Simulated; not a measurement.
# KTe3Pd, PBE0: a self-consistent calculation at fixed positions

Program: an electronic-structure code (development build), plane waves with its own PAW datasets. The cell is a known structure type with other elements put in, then strained and with its atoms displaced. It was generated, and needn't be a real material.

## Input

Lengths are in Å, energies in eV and positions fractional. Keys for the starting density, mixing and convergence are left out.

```yaml
crystal:
  lattice:
    - [4.755472, 0.059815, 0.009049]
    - [0.059815, 5.040989, 0.029396]
    - [0.009049, 0.029396, 4.990606]
  atoms:
    - { symbol: K, position: [0.071479, 0.970833, 0.975365] }
    - { symbol: Te, position: [0.003974, 0.478419, 0.505] }
    - { symbol: Te, position: [0.483269, 0.982377, 0.492349] }
    - { symbol: Te, position: [0.514335, 0.521783, 0.975604] }
    - { symbol: Pd, position: [0.53532, 0.4906, 0.48538] }
kpoints:
  mp_grid: { grid: [3, 2, 2], shift: [0, 0, 0] }
magnetization:
  spin_polarized: false
scf:
  occupations: { method: fermi_dirac }
hamiltonian:
  pseudopotentials: { kind: paw }
  xc: pbe0
basis:
  ecutwfc: 420
```

## Result

The hybrid ran on the mesh above. Its free energy and density were then corrected to a 4×4×4 mesh, by adding the change that a PBE run showed between the two meshes.

- Free energy: -29462.5489 eV per cell, -5892.5098 eV per atom (its zero depends on the PAW datasets)
- Valence electrons: 75
- k-points at the start of the run: 8
- Spin: not polarised

Electrons near each atom are the smooth valence density's integral over a sphere (radii in Å: K 1.40, Te 1.40, Pd 1.40). The spheres may overlap, only waves up to 11 Å⁻¹ are summed, and the values aren't ionic charges.

| Atom | Electrons |
|---|---|
| K 1 | 7.94 |
| Te 2 | 14.41 |
| Te 3 | 14.23 |
| Te 4 | 14.26 |
| Pd 5 | 18.18 |

Long-wave Fourier components of the smooth valence density, as its integral over the cell times exp(-iG·r), in electrons:

| h k l | d, Å | Re | Im |
|---|---|---|---|
| 0 1 0 | 5.040 | -21.0 | 1.83 |
| 0 0 1 | 4.990 | -21.1 | 1.46 |
| 1 0 0 | 4.754 | -20.9 | -0.21 |
| 0 1 1 | 3.567 | 7.67 | 3.14 |
| 0 1 -1 | 3.526 | 8.30 | 3.90 |
| 1 1 0 | 3.501 | 7.69 | -9.46 |
| 1 0 1 | 3.448 | 7.52 | -1.80 |
| 1 0 -1 | 3.436 | 6.58 | -4.12 |
| 1 -1 0 | 3.417 | 6.39 | -4.66 |
| 1 1 1 | 2.881 | 20.2 | 2.71 |
| 1 1 -1 | 2.852 | 19.5 | 0.34 |
| 1 -1 -1 | 2.826 | 19.5 | -1.84 |
| 1 -1 1 | 2.812 | 19.4 | 0.38 |
| 0 2 0 | 2.520 | 36.8 | 4.39 |

This state isn't known to be the ground state.
